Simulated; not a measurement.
# Ir4As12, PBE: a self-consistent calculation at fixed positions

Program: an electronic-structure code (development build), plane waves with its own PAW datasets. The cell is a crystal's, with a point defect. It was generated, and needn't be a real material.

## Input

Lengths are in Å, energies in eV and positions fractional. Keys for the starting density, mixing and convergence are left out.

```yaml
crystal:
  lattice:
    - [-4.297031, 4.339502, 4.317576]
    - [4.317704, -4.335547, 4.334294]
    - [4.292147, 4.330663, -4.313621]
  atoms:
    - { symbol: Ir, position: [0.516041, 0.521248, 0.530796] }
    - { symbol: Ir, position: [0.99623, 0.001177, 0.50129] }
    - { symbol: As, position: [0.524898, 0.967969, 0.989727] }
    - { symbol: Ir, position: [5.8e-05, 0.480043, 0.996254] }
    - { symbol: As, position: [0.476716, 0.146389, 0.323405] }
    - { symbol: As, position: [0.792479, 0.123259, 0.64499] }
    - { symbol: As, position: [0.509306, 0.855628, 0.647211] }
    - { symbol: As, position: [0.228643, 0.862767, 0.316468] }
    - { symbol: As, position: [0.381979, 0.499874, 0.174007] }
    - { symbol: As, position: [0.652886, 0.75633, 0.122028] }
    - { symbol: As, position: [0.63954, 0.513222, 0.856754] }
    - { symbol: As, position: [0.375555, 0.227337, 0.898995] }
    - { symbol: As, position: [0.148396, 0.345971, 0.477772] }
    - { symbol: Ir, position: [0.155335, 0.682445, 0.822888] }
    - { symbol: As, position: [0.870076, 0.645786, 0.531988] }
    - { symbol: As, position: [0.850531, 0.345944, 0.240544] }
kpoints:
  mp_grid: { grid: [3, 3, 3], shift: [0.0, 0.0, 0.0] }
magnetization:
  spin_polarized: false
scf:
  occupations: { method: fermi_dirac }
  lower_state_search: "off"
hamiltonian:
  pseudopotentials: { kind: paw }
  xc: pbe
basis:
  ecutwfc: 420
```

## Result

- Free energy: -106012.3276 eV per cell, -6625.7705 eV per atom (its zero depends on the PAW datasets)
- Energy extrapolated to zero smearing: -106012.2222 eV per cell
- Valence electrons: 248
- k-points at the start of the run: 14
- Spin: not polarised

Electrons near each atom are the smooth valence density's integral over a sphere (radii in Å: Ir 1.40, As 1.40). The spheres may overlap, only waves up to 11 Å⁻¹ are summed, and the values aren't ionic charges.

| Atom | Electrons |
|---|---|
| Ir 1 | 16.36 |
| Ir 2 | 15.95 |
| As 3 | 14.45 |
| Ir 4 | 15.96 |
| As 5 | 14.16 |
| As 6 | 14.21 |
| As 7 | 14.35 |
| As 8 | 14.14 |
| As 9 | 14.25 |
| As 10 | 14.46 |
| As 11 | 14.53 |
| As 12 | 14.09 |
| As 13 | 14.14 |
| Ir 14 | 15.98 |
| As 15 | 14.28 |
| As 16 | 14.17 |

Long-wave Fourier components of the smooth valence density, as its integral over the cell times exp(-iG·r), in electrons:

| h k l | d, Å | Re | Im |
|---|---|---|---|
| 1 0 0 | 6.127 | -21.7 | 2.68 |
| 0 1 -1 | 6.121 | -7.94 | 4.01 |
| 0 1 0 | 6.117 | -20.5 | 6.65 |
| 1 -1 0 | 6.113 | -10.7 | 2.63 |
| 0 0 1 | 6.106 | -13.0 | -0.66 |
| 1 0 -1 | 6.088 | -13.7 | -4.18 |
| 1 -1 1 | 4.335 | -29.7 | -3.08 |
| 1 1 -1 | 4.326 | -21.2 | 1.34 |
| 1 -1 -1 | 4.305 | -23.0 | -4.61 |
| 1 -2 1 | 3.537 | -27.7 | -2.50 |
| 1 0 1 | 3.537 | -28.6 | -1.42 |
| 1 1 0 | 3.537 | -12.2 | -6.19 |
| 0 2 -1 | 3.536 | -25.4 | 2.45 |
| 2 -1 0 | 3.534 | -28.3 | 3.65 |

This state isn't known to be the ground state.
